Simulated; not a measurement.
# Ba2Ni2As8, a composed functional: a self-consistent calculation at fixed positions

Program: an electronic-structure code (development build), plane waves with its own PAW datasets. The cell is a known structure type with other elements put in, at an estimated volume. It was generated, and needn't be a real material.

## Input

Lengths are in Å, energies in eV and positions fractional. Keys for the starting density, mixing and convergence are left out.

```yaml
crystal:
  lattice:
    - [4.672586, 0.0, 0.0]
    - [2.336293, -8.140597, 0.0]
    - [0.0, 0.0, -6.524836]
  atoms:
    - { symbol: Ba, position: [0.14581, 0.70838, 0.24417] }
    - { symbol: Ba, position: [0.85419, 0.29162, 0.74417] }
    - { symbol: Ni, position: [0.41216, 0.17568, 0.2805] }
    - { symbol: Ni, position: [0.58784, 0.82432, 0.7805] }
    - { symbol: As, position: [0.302, 0.396, 0.4826] }
    - { symbol: As, position: [0.698, 0.604, 0.9826] }
    - { symbol: As, position: [0.3329, 0.3342, 0.0107] }
    - { symbol: As, position: [0.6671, 0.6658, 0.5107] }
    - { symbol: As, position: [0.5243, 0.9514, 0.0939] }
    - { symbol: As, position: [0.4757, 0.0486, 0.5939] }
    - { symbol: As, position: [0.9202, 0.1596, 0.2853] }
    - { symbol: As, position: [0.0798, 0.8404, 0.7853] }
kpoints:
  mp_grid: { grid: [4, 3, 3], shift: [0.0, 0.5, 0.5] }
magnetization:
  spin_polarized: false
scf:
  occupations: { method: fermi_dirac, width: 0.1334 }
  lower_state_search: "off"
hamiltonian:
  pseudopotentials: { kind: paw }
  xc: { exchange: { pbe: 0.5, slater: 0.5 }, correlation: lyp }
basis:
  ecutwfc: 420
```

## Result

- Free energy: -61607.9671 eV per cell, -5133.9973 eV per atom (its zero depends on the PAW datasets)
- Energy extrapolated to zero smearing: -61607.7365 eV per cell
- Valence electrons: 176
- k-points at the start of the run: 14
- Spin: not polarised

Electrons near each atom are the smooth valence density's integral over a sphere (radii in Å: Ba 1.40, Ni 1.38, As 1.40). The spheres may overlap, only waves up to 11 Å⁻¹ are summed, and the values aren't ionic charges.

| Atom | Electrons |
|---|---|
| Ba 1 | 7.57 |
| Ba 2 | 7.57 |
| Ni 3 | 18.58 |
| Ni 4 | 18.58 |
| As 5 | 14.10 |
| As 6 | 14.10 |
| As 7 | 14.09 |
| As 8 | 14.09 |
| As 9 | 14.13 |
| As 10 | 14.13 |
| As 11 | 13.98 |
| As 12 | 13.98 |

Long-wave Fourier components of the smooth valence density, as its integral over the cell times exp(-iG·r), in electrons:

| h k l | d, Å | Re | Im |
|---|---|---|---|
| 0 1 0 | 8.141 | 16.5 | 0.00 |
| 0 1 1 | 5.091 | -35.5 | 10.5 |
| 0 1 -1 | 5.091 | 35.5 | 10.5 |
| 1 0 0 | 4.491 | -42.4 | 0.00 |
| 1 1 0 | 4.491 | -42.4 | 0.00 |
| 0 2 0 | 4.070 | -23.5 | 0.00 |
| 1 0 1 | 3.700 | -13.9 | 4.91 |
| 1 0 -1 | 3.700 | 13.9 | 4.91 |
| 1 1 1 | 3.700 | 13.9 | -4.91 |
| 1 1 -1 | 3.700 | -13.9 | -4.91 |
| 1 2 0 | 3.541 | 16.4 | 0.00 |
| 1 -1 0 | 3.541 | 16.4 | 0.00 |
| 0 2 1 | 3.453 | -35.9 | 17.1 |
| 0 2 -1 | 3.453 | 35.9 | 17.1 |

This state isn't known to be the ground state.
